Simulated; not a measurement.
# Cd4Rh2, RPBE with spin-orbit coupling: a self-consistent calculation at fixed positions

Program: an electronic-structure code (development build), plane waves with its own PAW datasets. The cell is a known structure type with other elements put in, then strained and with its atoms displaced. It was generated, and needn't be a real material.

## Input

Lengths are in Å, energies in eV and positions fractional. Keys for the starting density, mixing and convergence are left out.

```yaml
crystal:
  lattice:
    - [5.969309, 0.173978, -0.015425]
    - [0.173978, 5.830475, -0.168032]
    - [-0.010618, -0.115664, 4.23142]
  atoms:
    - { symbol: Cd, position: [0.293473, 0.293997, 0.00362] }
    - { symbol: Cd, position: [0.170532, 0.839068, 0.480334] }
    - { symbol: Cd, position: [0.72155, 0.655553, 0.003852] }
    - { symbol: Cd, position: [0.81259, 0.255643, 0.539291] }
    - { symbol: Rh, position: [0.973892, 3.5e-05, 6.2e-05] }
    - { symbol: Rh, position: [0.450082, 0.481965, 0.516802] }
kpoints:
  mp_grid: { grid: [3, 3, 4], shift: [0.5, 0.5, 0.5] }
magnetization:
  noncollinear: true
  spin_orbit: true
scf:
  occupations: { method: fermi_dirac }
hamiltonian:
  pseudopotentials: { kind: paw_fr }
  xc: rpbe
basis:
  ecutwfc: 420
```

## Result

- Free energy: -45883.7472 eV per cell, -7647.2912 eV per atom (its zero depends on the PAW datasets)
- Energy extrapolated to zero smearing: -45883.6950 eV per cell
- Valence electrons: 114
- k-points at the start of the run: 18
- Spin: spinor wavefunctions, with every site's spin moment under 0.01 μB

Electrons near each atom are the smooth valence density's integral over a sphere (radii in Å: Cd 1.40, Rh 1.40). The spheres may overlap, only waves up to 11 Å⁻¹ are summed, and the values aren't ionic charges.

| Atom | Electrons |
|---|---|
| Cd 1 | 18.81 |
| Cd 2 | 18.83 |
| Cd 3 | 18.70 |
| Cd 4 | 18.83 |
| Rh 5 | 16.30 |
| Rh 6 | 16.30 |

Long-wave Fourier components of the smooth valence density, as its integral over the cell times exp(-iG·r), in electrons:

| h k l | d, Å | Re | Im |
|---|---|---|---|
| 1 0 0 | 5.961 | 7.91 | -1.00 |
| 0 1 0 | 5.816 | -5.86 | -6.73 |
| 1 1 0 | 4.291 | 31.1 | -2.74 |
| 0 0 1 | 4.226 | 0.68 | 2.61 |
| 1 -1 0 | 4.046 | 33.5 | -9.84 |
| 0 1 -1 | 3.514 | -0.80 | 3.38 |
| 1 0 -1 | 3.452 | 8.65 | 6.05 |
| 1 0 1 | 3.444 | -0.32 | 4.94 |
| 0 1 1 | 3.332 | 9.25 | -0.76 |
| 1 1 -1 | 3.078 | -46.8 | -1.70 |
| 2 0 0 | 2.981 | -21.9 | 10.1 |
| 1 -1 1 | 2.978 | 41.4 | -0.44 |
| 1 1 1 | 2.948 | -44.1 | 4.01 |
| 0 2 0 | 2.908 | -14.4 | 9.87 |

This state isn't known to be the ground state.
